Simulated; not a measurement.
# Tb6Ge6Br4, PBEsol: a self-consistent calculation at fixed positions

Program: an electronic-structure code (development build), plane waves with its own PAW datasets. The cell is a known structure type with other elements put in, then strained and with its atoms displaced. It was generated, and needn't be a real material.

## Input

Lengths are in Å, energies in eV and positions fractional. Keys for the starting density, mixing and convergence are left out.

```yaml
crystal:
  lattice:
    - [0.013313, 4.202361, 0.007068]
    - [9.181067, -2.072529, 0.054939]
    - [1.428724, -0.012963, -10.48723]
  atoms:
    - { symbol: Tb, position: [0.670391, 0.353523, 0.842642] }
    - { symbol: Tb, position: [0.30093, 0.628687, 0.139619] }
    - { symbol: Ge, position: [0.00246, 0.139222, 0.697035] }
    - { symbol: Ge, position: [0.898983, 0.76763, 0.262539] }
    - { symbol: Tb, position: [0.533011, 0.917159, 0.854033] }
    - { symbol: Tb, position: [0.565066, 0.088004, 0.16521] }
    - { symbol: Tb, position: [0.333393, 0.755517, 0.523151] }
    - { symbol: Tb, position: [0.593371, 0.221804, 0.500853] }
    - { symbol: Ge, position: [0.971563, 0.959772, 0.624333] }
    - { symbol: Ge, position: [0.0222, 0.030795, 0.366149] }
    - { symbol: Br, position: [0.306632, 0.613404, 0.877373] }
    - { symbol: Br, position: [0.647322, 0.3627, 0.112652] }
    - { symbol: Ge, position: [0.039535, 0.092621, 0.938512] }
    - { symbol: Ge, position: [0.947589, 0.861009, 0.060205] }
    - { symbol: Br, position: [0.777434, 0.557294, 0.607992] }
    - { symbol: Br, position: [0.196561, 0.461698, 0.393975] }
kpoints:
  mp_grid: { grid: [5, 2, 2], shift: [0.0, 0.5, 0.5] }
magnetization:
  spin_polarized: false
scf:
  occupations: { method: fermi_dirac }
  lower_state_search: "off"
hamiltonian:
  pseudopotentials: { kind: paw }
  xc: pbesol
basis:
  ecutwfc: 420
```

## Result

- Free energy: -95473.8669 eV per cell, -5967.1167 eV per atom (its zero depends on the PAW datasets)
- Energy extrapolated to zero smearing: -95471.3408 eV per cell
- Valence electrons: 226
- k-points at the start of the run: 10
- Spin: not polarised

Electrons near each atom are the smooth valence density's integral over a sphere (radii in Å: Tb 1.40, Ge 1.40, Br 1.40). The spheres may overlap, only waves up to 11 Å⁻¹ are summed, and the values aren't ionic charges.

| Atom | Electrons |
|---|---|
| Tb 1 | 16.82 |
| Tb 2 | 16.94 |
| Ge 3 | 13.68 |
| Ge 4 | 13.12 |
| Tb 5 | 17.02 |
| Tb 6 | 16.96 |
| Tb 7 | 16.84 |
| Tb 8 | 16.84 |
| Ge 9 | 13.58 |
| Ge 10 | 12.86 |
| Br 11 | 6.16 |
| Br 12 | 6.23 |
| Ge 13 | 13.22 |
| Ge 14 | 13.35 |
| Br 15 | 6.19 |
| Br 16 | 6.10 |

Long-wave Fourier components of the smooth valence density, as its integral over the cell times exp(-iG·r), in electrons:

| h k l | d, Å | Re | Im |
|---|---|---|---|
| 0 0 1 | 10.496 | 6.11 | 1.87 |
| 0 1 0 | 9.111 | 46.1 | 5.26 |
| 0 1 1 | 7.366 | 20.6 | 10.1 |
| 0 1 -1 | 6.480 | -20.5 | -1.99 |
| 0 0 2 | 5.248 | 7.99 | -9.77 |
| 0 1 2 | 4.824 | 16.8 | 1.27 |
| 0 2 0 | 4.556 | -1.34 | -13.1 |
| 0 2 1 | 4.391 | -3.89 | 14.3 |
| 0 1 -2 | 4.314 | -15.1 | 1.82 |
| 1 0 0 | 4.101 | 5.26 | 10.6 |
| 1 -1 0 | 4.089 | -3.60 | 1.25 |
| 0 2 -1 | 3.995 | 36.0 | 0.62 |
| 1 0 1 | 3.853 | -16.7 | 5.11 |
| 1 -1 -1 | 3.852 | 8.07 | 2.99 |

This state isn't known to be the ground state.
